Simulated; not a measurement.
# Te2Sr2Sb2, r2SCAN: a self-consistent calculation at fixed positions

Program: an electronic-structure code (development build), plane waves with its own PAW datasets. The cell is a known structure type with other elements put in, then strained and with its atoms displaced. It was generated, and needn't be a real material.

## Input

Lengths are in Å, energies in eV and positions fractional. Keys for the starting density, mixing and convergence are left out.

```yaml
crystal:
  lattice:
    - [2.468611, 4.168901, -0.075127]
    - [-2.599372, 4.244396, 5.2e-05]
    - [-0.13993, -0.080678, 9.211756]
  atoms:
    - { symbol: Te, position: [0.994577, 0.00498, 0.999873] }
    - { symbol: Te, position: [0.976474, 0.004257, 0.51263] }
    - { symbol: Sr, position: [0.341677, 0.345301, 0.247479] }
    - { symbol: Sr, position: [0.663704, 0.656369, 0.746839] }
    - { symbol: Sb, position: [0.3381, 0.334773, 0.750752] }
    - { symbol: Sb, position: [0.651435, 0.671839, 0.248176] }
kpoints:
  mp_grid: { grid: [4, 4, 2], shift: [0.5, 0.0, 0.0] }
magnetization:
  spin_polarized: false
scf:
  occupations: { method: fermi_dirac }
  lower_state_search: "off"
hamiltonian:
  pseudopotentials: { kind: paw }
  xc: r2scan
basis:
  ecutwfc: 500
```

## Result

- Free energy: -34099.1245 eV per cell, -5683.1874 eV per atom (its zero depends on the PAW datasets)
- Energy extrapolated to zero smearing: -34099.0473 eV per cell
- Valence electrons: 82
- k-points at the start of the run: 16
- Spin: not polarised

Electrons near each atom are the smooth valence density's integral over a sphere (radii in Å: Te 1.40, Sr 1.40, Sb 1.40). The spheres may overlap, only waves up to 11 Å⁻¹ are summed, and the values aren't ionic charges.

| Atom | Electrons |
|---|---|
| Te 1 | 13.98 |
| Te 2 | 13.99 |
| Sr 3 | 8.19 |
| Sr 4 | 8.19 |
| Sb 5 | 13.19 |
| Sb 6 | 13.20 |

Long-wave Fourier components of the smooth valence density, as its integral over the cell times exp(-iG·r), in electrons:

| h k l | d, Å | Re | Im |
|---|---|---|---|
| 0 0 1 | 9.207 | 0.23 | 1.19 |
| 0 0 2 | 4.604 | -12.3 | -2.58 |
| 0 1 0 | 4.399 | 5.88 | -0.41 |
| 1 0 0 | 4.280 | 4.65 | 1.91 |
| 1 1 0 | 4.205 | 8.46 | 1.43 |
| 0 1 1 | 3.995 | 8.83 | 0.40 |
| 0 1 -1 | 3.943 | -8.90 | -0.75 |
| 1 0 -1 | 3.935 | -7.56 | -3.11 |
| 1 1 -1 | 3.852 | 8.35 | -1.61 |
| 1 0 1 | 3.830 | 7.67 | 0.25 |
| 1 1 1 | 3.799 | -8.24 | -0.76 |
| 0 1 2 | 3.208 | 34.7 | -2.08 |
| 1 0 -2 | 3.191 | 34.6 | 3.31 |
| 0 1 -2 | 3.154 | 33.7 | 0.49 |

This state isn't known to be the ground state.
